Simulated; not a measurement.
# Si2O4, r2SCAN: a self-consistent calculation at fixed positions

Program: an electronic-structure code (development build), plane waves with its own PAW datasets. The cell matches entry 9007530 of the Crystallography Open Database, at 1.017 times its volume per atom.

## Input

Lengths are in Å, energies in eV and positions fractional. Keys for the starting density, mixing and convergence are left out.

```yaml
crystal:
  lattice:
    - [4.202135, 0.0, 0.0]
    - [0.0, 4.202135, 0.0]
    - [0.0, 0.0, 2.67965292]
  atoms:
    - { symbol: Si, position: [0.0, 0.0, 0.0] }
    - { symbol: Si, position: [0.5, 0.5, 0.5] }
    - { symbol: O, position: [0.3062, 0.3062, 0.0] }
    - { symbol: O, position: [0.1938, 0.8062, 0.5] }
    - { symbol: O, position: [0.6938, 0.6938, 0.0] }
    - { symbol: O, position: [0.8062, 0.1938, 0.5] }
kpoints:
  mp_grid: { grid: [4, 4, 7], shift: [0.5, 0.5, 0.0] }
magnetization:
  spin_polarized: false
scf:
  occupations: { method: fermi_dirac }
  lower_state_search: "off"
hamiltonian:
  pseudopotentials: { kind: paw }
  xc: r2scan
basis:
  ecutwfc: 500
```

## Result

- Free energy: -3559.3301 eV per cell, -593.2217 eV per atom (its zero depends on the PAW datasets)
- Energy extrapolated to zero smearing: -3559.3301 eV per cell
- Valence electrons: 32
- k-points at the start of the run: 12
- Spin: not polarised

Electrons near each atom are the smooth valence density's integral over a sphere (radii in Å: Si 1.40, O 0.95). The spheres may overlap, only waves up to 11 Å⁻¹ are summed, and the values aren't ionic charges.

| Atom | Electrons |
|---|---|
| Si 1 | 6.34 |
| Si 2 | 6.34 |
| O 3 | 6.02 |
| O 4 | 6.02 |
| O 5 | 6.02 |
| O 6 | 6.02 |

Long-wave Fourier components of the smooth valence density, as its integral over the cell times exp(-iG·r), in electrons:

| h k l | d, Å | Re | Im |
|---|---|---|---|
| 1 1 0 | 2.971 | 3.79 | 0.00 |
| 1 -1 0 | 2.971 | 3.79 | 0.00 |
| 0 1 1 | 2.259 | -4.52 | 0.00 |
| 0 1 -1 | 2.259 | -4.52 | 0.00 |
| 1 0 1 | 2.259 | -4.52 | 0.00 |
| 1 0 -1 | 2.259 | -4.52 | 0.00 |
| 0 2 0 | 2.101 | -9.67 | 0.00 |
| 2 0 0 | 2.101 | -9.67 | 0.00 |
| 1 1 1 | 1.990 | -10.9 | 0.00 |
| 1 1 -1 | 1.990 | -10.9 | 0.00 |
| 1 -1 1 | 1.990 | 10.9 | 0.00 |
| 1 -1 -1 | 1.990 | 10.9 | 0.00 |
| 1 2 0 | 1.879 | 6.99 | 0.00 |
| 1 -2 0 | 1.879 | -6.99 | 0.00 |

This state isn't known to be the ground state.
